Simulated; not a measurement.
# Sr2F2Ag2S4, PBE0: a self-consistent calculation at fixed positions

Program: an electronic-structure code (development build), plane waves with its own PAW datasets. The cell is a known structure type with other elements put in, at an estimated volume. It was generated, and needn't be a real material.

## Input

Lengths are in Å, energies in eV and positions fractional. Keys for the starting density, mixing and convergence are left out.

```yaml
crystal:
  lattice:
    - [3.925598, 0.0, 0.0]
    - [0.0, 3.925598, 0.0]
    - [0.0, 0.0, 13.294485]
  atoms:
    - { symbol: Sr, position: [0.25, 0.25, 0.1025] }
    - { symbol: Sr, position: [0.75, 0.75, 0.8975] }
    - { symbol: F, position: [0.75, 0.25, 0.0] }
    - { symbol: F, position: [0.25, 0.75, 0.0] }
    - { symbol: Ag, position: [0.25, 0.25, 0.6286] }
    - { symbol: Ag, position: [0.75, 0.75, 0.3714] }
    - { symbol: S, position: [0.25, 0.25, 0.379] }
    - { symbol: S, position: [0.75, 0.75, 0.621] }
    - { symbol: S, position: [0.25, 0.25, 0.811] }
    - { symbol: S, position: [0.75, 0.75, 0.189] }
kpoints:
  mp_grid: { grid: [3, 3, 1], shift: [0, 0, 0] }
magnetization:
  spin_polarized: false
scf:
  occupations: { method: fermi_dirac }
hamiltonian:
  pseudopotentials: { kind: paw }
  xc: pbe0
basis:
  ecutwfc: 420
```

## Result

The hybrid ran on the mesh above. Its free energy and density were then corrected to a 5×5×2 mesh, by adding the change that a PBE run showed between the two meshes.

- Free energy: -27513.1831 eV per cell, -2751.3183 eV per atom (its zero depends on the PAW datasets)
- Valence electrons: 96
- k-points at the start of the run: 3
- Spin: not polarised

Electrons near each atom are the smooth valence density's integral over a sphere (radii in Å: Sr 1.40, F 0.96, Ag 1.40, S 1.32). The spheres may overlap, only waves up to 11 Å⁻¹ are summed, and the values aren't ionic charges.

| Atom | Electrons |
|---|---|
| Sr 1 | 8.12 |
| Sr 2 | 8.12 |
| F 3 | 6.79 |
| F 4 | 6.79 |
| Ag 5 | 17.86 |
| Ag 6 | 17.86 |
| S 7 | 4.99 |
| S 8 | 4.99 |
| S 9 | 5.27 |
| S 10 | 5.27 |

Long-wave Fourier components of the smooth valence density, as its integral over the cell times exp(-iG·r), in electrons:

| h k l | d, Å | Re | Im |
|---|---|---|---|
| 0 0 1 | 13.294 | -0.57 | 0.00 |
| 0 0 2 | 6.647 | 9.43 | 0.00 |
| 0 0 3 | 4.431 | 28.7 | 0.00 |
| 0 1 1 | 3.765 | 15.6 | 0.00 |
| 0 1 -1 | 3.765 | -15.6 | 0.00 |
| 1 0 1 | 3.765 | 15.6 | 0.00 |
| 1 0 -1 | 3.765 | -15.6 | 0.00 |
| 0 1 2 | 3.380 | -26.8 | 0.00 |
| 0 1 -2 | 3.380 | 26.8 | 0.00 |
| 1 0 2 | 3.380 | -26.8 | 0.00 |
| 1 0 -2 | 3.380 | 26.8 | 0.00 |
| 0 0 4 | 3.324 | -29.6 | 0.00 |
| 0 1 3 | 2.938 | 1.91 | 0.00 |
| 0 1 -3 | 2.938 | -1.91 | 0.00 |

This state isn't known to be the ground state.
